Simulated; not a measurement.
# SrYO3, a composed functional: a self-consistent calculation at fixed positions

Program: an electronic-structure code (development build), plane waves with its own PAW datasets. The system is an isolated atom, molecule or cluster in a periodic box.

## Input

Lengths are in Å, energies in eV and positions fractional. Keys for the starting density, mixing and convergence are left out.

```yaml
crystal:
  lattice:
    - [12.638695, 0.0, 0.0]
    - [0.0, 12.638695, 0.0]
    - [0.0, 0.0, 12.638695]
  atoms:
    - { symbol: Sr, position: [0.5, 0.5, 0.5] }
    - { symbol: "Y", position: [0.656605242, 0.656605242, 0.656605242] }
    - { symbol: O, position: [0.5, 0.656605242, 0.656605242] }
    - { symbol: O, position: [0.656605242, 0.5, 0.656605242] }
    - { symbol: O, position: [0.656605242, 0.656605242, 0.5] }
kpoints:
  mp_grid: { grid: [1, 1, 1], shift: [0, 0, 0] }
magnetization:
  spin_polarized: true
scf:
  occupations: { method: cold, width: 0.0246 }
hamiltonian:
  pseudopotentials: { kind: paw }
  xc:
    exchange: hjs_pbesol
    correlation: pbesol
    exx: { coeff: 0.315, omega: 0.289 }
basis:
  ecutwfc: 420
```

## Result

- Free energy: -9016.3542 eV per cell, -1803.2708 eV per atom (its zero depends on the PAW datasets)
- Valence electrons: 39
- k-points at the start of the run: 1
- Spin: collinear
- Total spin moment of the cell: about 1.0 μB

Electrons near each atom are the smooth valence density's integral over a sphere (radii in Å: Sr 1.40, Y 1.40, O 0.95). The spheres may overlap, only waves up to 11 Å⁻¹ are summed, and the values aren't ionic charges. The spin moments are the program's own, from other spheres that don't overlap.

| Atom | Electrons | Spin moment, μB |
|---|---|---|
| Sr 1 | 7.89 | -0.02 |
| Y 2 | 9.68 | -0.03 |
| O 3 | 5.56 | 0.37 |
| O 4 | 5.56 | 0.37 |
| O 5 | 5.56 | 0.37 |

Long-wave Fourier components of the smooth valence density, as its integral over the cell times exp(-iG·r), in electrons:

| h k l | d, Å | Re | Im |
|---|---|---|---|
| 0 0 1 | 12.639 | -27.7 | 19.0 |
| 0 1 0 | 12.639 | -27.7 | 19.0 |
| 1 0 0 | 12.639 | -27.7 | 19.0 |
| 0 1 1 | 8.937 | 9.33 | -25.3 |
| 0 1 -1 | 8.937 | 30.7 | 0.00 |
| 1 0 1 | 8.937 | 9.33 | -25.3 |
| 1 0 -1 | 8.937 | 30.7 | 0.00 |
| 1 1 0 | 8.937 | 9.33 | -25.3 |
| 1 -1 0 | 8.937 | 30.7 | 0.00 |
| 1 1 1 | 7.297 | 8.17 | 19.5 |
| 1 1 -1 | 7.297 | -22.8 | 13.1 |
| 1 -1 1 | 7.297 | -22.8 | 13.1 |
| 1 -1 -1 | 7.297 | -22.8 | -13.1 |
| 0 0 2 | 6.319 | 5.66 | -19.2 |

This state isn't known to be the ground state.
